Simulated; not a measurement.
# ErGdCuO4, PBE +U: a self-consistent calculation at fixed positions

Program: an electronic-structure code (development build), plane waves with its own PAW datasets. The cell is a crystal's, with a point defect. It was generated, and needn't be a real material.

## Input

Lengths are in Å, energies in eV and positions fractional. Keys for the starting density, mixing and convergence are left out.

```yaml
crystal:
  lattice:
    - [-0.004223, 3.863824, 0.11409]
    - [3.980472, -0.004223, -0.028207]
    - [2.030906, 1.75676, -6.028761]
  atoms:
    - { symbol: Er, position: [0.357912, 0.346204, 0.294137] }
    - { symbol: Gd, position: [0.683327, 0.657336, 0.69528] }
    - { symbol: Cu, position: [0.005742, 0.994968, 0.000755] }
    - { symbol: O, position: [0.73416, 0.235817, 0.510483] }
    - { symbol: O, position: [0.235633, 0.74027, 0.506745] }
    - { symbol: O, position: [0.487441, 0.008062, 0.98924] }
    - { symbol: O, position: [0.997078, 0.495419, 0.009479] }
kpoints:
  mp_grid: { grid: [5, 5, 3], shift: [0.5, 0.5, 0.0] }
magnetization:
  spin_polarized: false
scf:
  occupations: { method: fermi_dirac, width: 0.0554 }
hamiltonian:
  pseudopotentials: { kind: paw }
  xc: pbe
  hubbard:
    projectors: all-electron-ortho-atomic
    sites:
      - { species: Cu, l: d, u_eff: 2.83 }
      - { species: Er, l: f, u_eff: 5.6 }
total_charge: 1
basis:
  ecutwfc: 420
```

## Result

- Free energy: -30320.6701 eV per cell, -4331.5243 eV per atom (its zero depends on the PAW datasets)
- Energy extrapolated to zero smearing: -30320.5086 eV per cell
- Valence electrons: 82
- k-points at the start of the run: 38
- Spin: not polarised

Electrons near each atom are the smooth valence density's integral over a sphere (radii in Å: Er 1.40, Gd 1.40, Cu 1.40, O 0.95). The spheres may overlap, only waves up to 11 Å⁻¹ are summed, and the values aren't ionic charges.

| Atom | Electrons |
|---|---|
| Er 1 | 19.83 |
| Gd 2 | 15.76 |
| Cu 3 | 18.96 |
| O 4 | 5.59 |
| O 5 | 5.60 |
| O 6 | 5.56 |
| O 7 | 5.55 |

Eigenvalues of the Hubbard occupation matrices (for one spin):

- Er 1 4f: 0.01 0.69 0.99 1.00 1.00 1.00 1.00
- Cu 3 3d: 0.76 0.97 0.99 0.99 0.99

Long-wave Fourier components of the smooth valence density, as its integral over the cell times exp(-iG·r), in electrons:

| h k l | d, Å | Re | Im |
|---|---|---|---|
| 0 0 1 | 6.064 | 7.02 | -3.64 |
| 0 1 1 | 3.797 | -2.21 | 3.51 |
| 0 1 0 | 3.766 | -0.27 | -3.13 |
| 1 0 0 | 3.740 | 0.38 | -2.43 |
| 1 0 1 | 3.617 | -2.51 | 3.28 |
| 0 0 2 | 3.032 | 11.9 | -0.08 |
| 1 0 -1 | 2.876 | 37.3 | -4.87 |
| 0 1 2 | 2.856 | 36.4 | 3.73 |
| 0 1 -1 | 2.816 | 36.5 | -2.54 |
| 1 -1 0 | 2.773 | 20.2 | -4.23 |
| 1 1 1 | 2.768 | 20.2 | -3.52 |
| 1 0 2 | 2.714 | 35.2 | -1.70 |
| 1 -1 -1 | 2.572 | 6.45 | 4.15 |
| 1 1 0 | 2.549 | 4.82 | 5.85 |

This state isn't known to be the ground state.
